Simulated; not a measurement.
# O4AsB, PBE: a self-consistent calculation at fixed positions

Program: an electronic-structure code (development build), plane waves with its own PAW datasets. The cell is strained, with displaced atoms. It was generated, and needn't be a real material.

## Input

Lengths are in Å, energies in eV and positions fractional. Keys for the starting density, mixing and convergence are left out.

```yaml
crystal:
  lattice:
    - [-0.006589, 4.46456, 0.005265]
    - [4.699709, -0.006589, -0.031023]
    - [2.370228, 2.224969, -3.273465]
  atoms:
    - { symbol: O, position: [0.38605, 0.290938, 0.74389] }
    - { symbol: O, position: [0.710294, 0.135089, 0.248216] }
    - { symbol: O, position: [0.872907, 0.987978, 0.732841] }
    - { symbol: O, position: [0.031925, 0.594332, 0.258426] }
    - { symbol: As, position: [0.019415, 0.993095, 0.006502] }
    - { symbol: B, position: [0.78033, 0.266613, 0.479633] }
kpoints:
  mp_grid: { grid: [5, 5, 6], shift: [0.5, 0.0, 0.5] }
magnetization:
  spin_polarized: false
scf:
  occupations: { method: fermi_dirac }
  lower_state_search: "off"
hamiltonian:
  pseudopotentials: { kind: paw }
  xc: pbe
basis:
  ecutwfc: 420
```

## Result

- Free energy: -7280.8422 eV per cell, -1213.4737 eV per atom (its zero depends on the PAW datasets)
- Energy extrapolated to zero smearing: -7280.8422 eV per cell
- Valence electrons: 42
- k-points at the start of the run: 75
- Spin: not polarised

Electrons near each atom are the smooth valence density's integral over a sphere (radii in Å: O 0.95, As 1.40, B 1.15). The spheres may overlap, only waves up to 11 Å⁻¹ are summed, and the values aren't ionic charges.

| Atom | Electrons |
|---|---|
| O 1 | 5.99 |
| O 2 | 5.82 |
| O 3 | 5.95 |
| O 4 | 6.03 |
| As 5 | 17.49 |
| B 6 | 4.52 |

Long-wave Fourier components of the smooth valence density, as its integral over the cell times exp(-iG·r), in electrons:

| h k l | d, Å | Re | Im |
|---|---|---|---|
| 0 1 1 | 3.838 | 14.3 | 6.05 |
| 0 1 0 | 3.788 | 13.7 | -6.49 |
| 1 0 0 | 3.688 | 14.4 | 4.24 |
| 1 0 1 | 3.680 | 13.7 | -7.24 |
| 0 0 1 | 3.260 | 8.15 | -0.54 |
| 1 -1 0 | 3.241 | 7.72 | -0.71 |
| 1 1 1 | 3.232 | 8.29 | -0.13 |
| 0 2 1 | 2.350 | -0.85 | -0.23 |
| 1 -1 -1 | 2.312 | 8.59 | -13.6 |
| 1 1 2 | 2.304 | 9.18 | -13.6 |
| 1 1 0 | 2.287 | 8.82 | 10.7 |
| 1 -1 1 | 2.286 | 8.22 | 10.5 |
| 2 0 1 | 2.232 | -1.92 | -2.66 |
| 1 -2 -1 | 1.991 | 9.96 | -5.84 |

This state isn't known to be the ground state.
